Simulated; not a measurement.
# CeCl2, HSE06: a self-consistent calculation at fixed positions

Program: an electronic-structure code (development build), plane waves with its own PAW datasets. The cell is a known structure type with other elements put in, then strained and with its atoms displaced. It was generated, and needn't be a real material.

## Input

Lengths are in Å, energies in eV and positions fractional. Keys for the starting density, mixing and convergence are left out.

```yaml
crystal:
  lattice:
    - [3.905099, -0.035556, 0.043306]
    - [-1.983342, 3.490342, 0.052913]
    - [-1.892679, 1.314738, 6.338238]
  atoms:
    - { symbol: Ce, position: [0.972178, 0.037273, 0.997309] }
    - { symbol: Cl, position: [0.54, 0.430866, 0.78189] }
    - { symbol: Cl, position: [0.342637, 0.566901, 0.213273] }
kpoints:
  mp_grid: { grid: [3, 3, 2], shift: [0, 0, 0] }
magnetization:
  spin_polarized: false
scf:
  occupations: { method: cold, width: 0.0259 }
hamiltonian:
  pseudopotentials: { kind: paw }
  xc: hse06
basis:
  ecutwfc: 420
```

## Result

The hybrid ran on the mesh above. Its free energy and density were then corrected to a 5×5×3 mesh, by adding the change that a PBE run showed between the two meshes.

- Free energy: -8743.5039 eV per cell, -2914.5013 eV per atom (its zero depends on the PAW datasets)
- Valence electrons: 26
- k-points at the start of the run: 10
- Spin: not polarised

Electrons near each atom are the smooth valence density's integral over a sphere (radii in Å: Ce 1.40, Cl 1.28). The spheres may overlap, only waves up to 11 Å⁻¹ are summed, and the values aren't ionic charges.

| Atom | Electrons |
|---|---|
| Ce 1 | 9.53 |
| Cl 2 | 6.41 |
| Cl 3 | 6.40 |

Long-wave Fourier components of the smooth valence density, as its integral over the cell times exp(-iG·r), in electrons:

| h k l | d, Å | Re | Im |
|---|---|---|---|
| 0 0 1 | 6.329 | 11.9 | 0.19 |
| 0 1 0 | 3.387 | -2.13 | -1.36 |
| 1 -1 -1 | 3.376 | -0.64 | 0.03 |
| 1 0 0 | 3.347 | -0.84 | -1.46 |
| 0 1 1 | 3.306 | 6.85 | -1.13 |
| 1 -1 0 | 3.224 | 8.32 | 3.40 |
| 0 0 2 | 3.165 | -1.72 | -0.04 |
| 1 0 -1 | 3.140 | 7.59 | 1.77 |
| 1 0 1 | 2.806 | -0.34 | -1.01 |
| 1 -1 -2 | 2.782 | -1.13 | -0.21 |
| 0 1 -1 | 2.744 | 0.12 | -0.97 |
| 0 1 2 | 2.619 | 9.21 | -0.50 |
| 1 -1 1 | 2.543 | 7.79 | 3.25 |
| 1 0 -2 | 2.473 | 7.76 | 2.08 |

A later search on this cell and these settings reached a state 19 meV per atom lower, so the state above isn't the ground state.
